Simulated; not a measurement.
# Pt2CdSr2Li2S2H2, r2SCAN: a self-consistent calculation at fixed positions

Program: an electronic-structure code (development build), plane waves with its own PAW datasets. The cell is a stack of two films. It was generated, and needn't be a real material.

## Input

Lengths are in Å, energies in eV and positions fractional. Keys for the starting density, mixing and convergence are left out.

```yaml
crystal:
  lattice:
    - [4.249758, -0.008532, -0.069239]
    - [-1.128703, -5.726028, 0.064201]
    - [-0.153672, -0.073995, 9.656442]
  atoms:
    - { symbol: Pt, position: [0.955084, 0.764946, 0.315268] }
    - { symbol: Pt, position: [0.796516, 0.467317, 0.081324] }
    - { symbol: Cd, position: [0.522724, 0.902363, 0.46754] }
    - { symbol: Sr, position: [0.518861, 0.907191, 0.099858] }
    - { symbol: Sr, position: [0.247332, 0.319722, 0.304443] }
    - { symbol: Li, position: [0.127287, 0.712148, 0.90559] }
    - { symbol: Li, position: [0.146729, 0.199759, 0.888833] }
    - { symbol: S, position: [0.090802, 0.463313, 0.680648] }
    - { symbol: S, position: [0.647438, 0.950195, 0.894653] }
    - { symbol: H, position: [0.603234, 0.949754, 0.750911] }
    - { symbol: H, position: [0.735351, 0.447463, 0.678989] }
kpoints:
  mp_grid: { grid: [4, 3, 2], shift: [0.0, 0.0, 0.0] }
magnetization:
  spin_polarized: false
scf:
  occupations: { method: fermi_dirac }
  lower_state_search: "off"
hamiltonian:
  pseudopotentials: { kind: paw }
  xc: r2scan
basis:
  ecutwfc: 500
```

## Result

- Free energy: -42707.5883 eV per cell, -3882.5080 eV per atom (its zero depends on the PAW datasets)
- Energy extrapolated to zero smearing: -42707.5411 eV per cell
- Valence electrons: 96
- k-points at the start of the run: 14
- Spin: not polarised

Electrons near each atom are the smooth valence density's integral over a sphere (radii in Å: Pt 1.40, Cd 1.40, Sr 1.40, Li 1.40, S 1.32, H 0.66). The spheres may overlap, only waves up to 11 Å⁻¹ are summed, and the values aren't ionic charges.

| Atom | Electrons |
|---|---|
| Pt 1 | 17.00 |
| Pt 2 | 16.94 |
| Cd 3 | 18.73 |
| Sr 4 | 8.60 |
| Sr 5 | 8.03 |
| Li 6 | 2.89 |
| Li 7 | 2.68 |
| S 8 | 5.30 |
| S 9 | 5.92 |
| H 10 | 0.71 |
| H 11 | 0.63 |

Long-wave Fourier components of the smooth valence density, as its integral over the cell times exp(-iG·r), in electrons:

| h k l | d, Å | Re | Im |
|---|---|---|---|
| 0 0 1 | 9.652 | -0.22 | -28.2 |
| 0 1 0 | 5.728 | 3.73 | 20.3 |
| 0 1 1 | 4.960 | -4.90 | -9.90 |
| 0 1 -1 | 4.892 | -26.3 | -12.2 |
| 0 0 2 | 4.826 | 8.11 | 7.14 |
| 1 0 0 | 4.170 | -1.43 | 12.8 |
| 1 0 -1 | 3.868 | 1.63 | 15.0 |
| 1 0 1 | 3.789 | 13.0 | 5.81 |
| 1 -1 0 | 3.727 | -16.0 | -1.13 |
| 0 1 2 | 3.720 | -0.50 | 21.2 |
| 0 1 -2 | 3.662 | 20.7 | -13.1 |
| 1 -1 -1 | 3.519 | 12.2 | -6.87 |
| 1 -1 1 | 3.436 | -14.6 | -15.4 |
| 0 0 3 | 3.217 | 3.46 | -13.2 |

This state isn't known to be the ground state.
